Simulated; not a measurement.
# KCd4Na3, PBE: a self-consistent calculation at fixed positions

Program: an electronic-structure code (development build), plane waves with its own PAW datasets. The cell is a known structure type with other elements put in, at an estimated volume. It was generated, and needn't be a real material.

## Input

Lengths are in Å, energies in eV and positions fractional. Keys for the starting density, mixing and convergence are left out.

```yaml
crystal:
  lattice:
    - [4.517819, 0.0, 0.0]
    - [-2.258909, 3.912551, 0.0]
    - [-2.258909, 1.304184, 12.239092]
  atoms:
    - { symbol: K, position: [0.5, 0.5, 0.5] }
    - { symbol: Cd, position: [0.09027, 0.90973, 0.27081] }
    - { symbol: Cd, position: [0.90973, 0.09027, 0.72919] }
    - { symbol: Cd, position: [0.30177, 0.69823, 0.90531] }
    - { symbol: Cd, position: [0.69823, 0.30177, 0.09469] }
    - { symbol: Na, position: [0.22904, 0.77096, 0.68712] }
    - { symbol: Na, position: [0.77096, 0.22904, 0.31288] }
    - { symbol: Na, position: [0.0, 0.0, 0.0] }
kpoints:
  mp_grid: { grid: [5, 5, 2], shift: [0.5, 0.5, 0.5] }
magnetization:
  spin_polarized: false
scf:
  occupations: { method: fermi_dirac }
  lower_state_search: "off"
hamiltonian:
  pseudopotentials: { kind: paw }
  xc: pbe
basis:
  ecutwfc: 420
```

## Result

- Free energy: -39012.1668 eV per cell, -4876.5209 eV per atom (its zero depends on the PAW datasets)
- Energy extrapolated to zero smearing: -39012.1067 eV per cell
- Valence electrons: 116
- k-points at the start of the run: 15
- Spin: not polarised

Electrons near each atom are the smooth valence density's integral over a sphere (radii in Å: K 1.40, Cd 1.40, Na 1.40). The spheres may overlap, only waves up to 11 Å⁻¹ are summed, and the values aren't ionic charges.

| Atom | Electrons |
|---|---|
| K 1 | 7.86 |
| Cd 2 | 18.75 |
| Cd 3 | 18.75 |
| Cd 4 | 18.71 |
| Cd 5 | 18.71 |
| Na 6 | 8.55 |
| Na 7 | 8.55 |
| Na 8 | 8.47 |

Long-wave Fourier components of the smooth valence density, as its integral over the cell times exp(-iG·r), in electrons:

| h k l | d, Å | Re | Im |
|---|---|---|---|
| 0 0 1 | 12.239 | 20.6 | 0.00 |
| 0 0 2 | 6.120 | -17.2 | 0.00 |
| 0 0 3 | 4.080 | 20.2 | 0.00 |
| 1 -1 -1 | 3.890 | 19.4 | 0.00 |
| 0 1 0 | 3.890 | 19.4 | 0.00 |
| 1 0 0 | 3.890 | 19.4 | 0.00 |
| 1 0 -1 | 3.827 | -12.2 | 0.00 |
| 1 -1 0 | 3.827 | -12.2 | 0.00 |
| 0 1 1 | 3.827 | -12.2 | 0.00 |
| 0 1 -1 | 3.599 | 13.7 | 0.00 |
| 1 0 1 | 3.599 | 13.7 | 0.00 |
| 1 -1 -2 | 3.599 | 13.7 | 0.00 |
| 0 1 2 | 3.453 | -47.3 | 0.00 |
| 1 0 -2 | 3.453 | -47.3 | 0.00 |

This state isn't known to be the ground state.
